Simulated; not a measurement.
# Ru2Y, HSE06: a self-consistent calculation at fixed positions

Program: an electronic-structure code (development build), plane waves with its own PAW datasets. The cell is a known structure type with other elements put in, at an estimated volume. It was generated, and needn't be a real material.

## Input

Lengths are in Å, energies in eV and positions fractional. Keys for the starting density, mixing and convergence are left out.

```yaml
crystal:
  lattice:
    - [0.0, 3.964033, 0.0]
    - [3.964033, 0.0, 0.0]
    - [1.982017, 1.982017, -4.715158]
  atoms:
    - { symbol: Ru, position: [0.75, 0.25, 0.5], spin: 2.0 }
    - { symbol: Ru, position: [0.25, 0.75, 0.5], spin: 2.0 }
    - { symbol: "Y", position: [0.0, 0.0, 0.0] }
kpoints:
  mp_grid: { grid: [5, 5, 4], shift: [0, 0, 0] }
magnetization:
  spin_polarized: true
scf:
  occupations: { method: cold, width: 0.0517 }
hamiltonian:
  pseudopotentials: { kind: paw }
  xc: hse06
basis:
  ecutwfc: 420
```

## Result

- Free energy: -15610.2095 eV per cell, -5203.4032 eV per atom (its zero depends on the PAW datasets)
- Energy extrapolated to zero smearing: -15610.2097 eV per cell
- Valence electrons: 43
- k-points at the start of the run: 33
- Spin: collinear
- Total spin moment of the cell: about 2.9 μB

Electrons near each atom are the smooth valence density's integral over a sphere (radii in Å: Ru 1.40, Y 1.40). The spheres may overlap, only waves up to 11 Å⁻¹ are summed, and the values aren't ionic charges. The spin moments are the program's own, from other spheres that don't overlap.

| Atom | Electrons | Spin moment, μB |
|---|---|---|
| Ru 1 | 14.90 | 1.63 |
| Ru 2 | 14.90 | 1.63 |
| Y 3 | 8.76 | -0.17 |

Long-wave Fourier components of the smooth valence density, as its integral over the cell times exp(-iG·r), in electrons:

| h k l | d, Å | Re | Im |
|---|---|---|---|
| 0 0 1 | 4.715 | -18.2 | 0.00 |
| 0 1 0 | 3.654 | 6.30 | 0.00 |
| 0 1 1 | 3.654 | 6.30 | 0.00 |
| 1 0 0 | 3.654 | 6.30 | 0.00 |
| 1 0 1 | 3.654 | 6.30 | 0.00 |
| 1 1 1 | 2.803 | -13.2 | 0.00 |
| 1 -1 0 | 2.803 | -13.1 | 0.00 |
| 0 1 2 | 2.463 | 3.97 | 0.00 |
| 0 1 -1 | 2.463 | 3.97 | 0.00 |
| 1 0 2 | 2.463 | 3.97 | 0.00 |
| 1 0 -1 | 2.463 | 3.97 | 0.00 |
| 1 1 2 | 2.409 | 19.1 | 0.00 |
| 1 1 0 | 2.409 | 19.1 | 0.00 |
| 1 -1 1 | 2.409 | 19.1 | 0.00 |

This state isn't known to be the ground state.
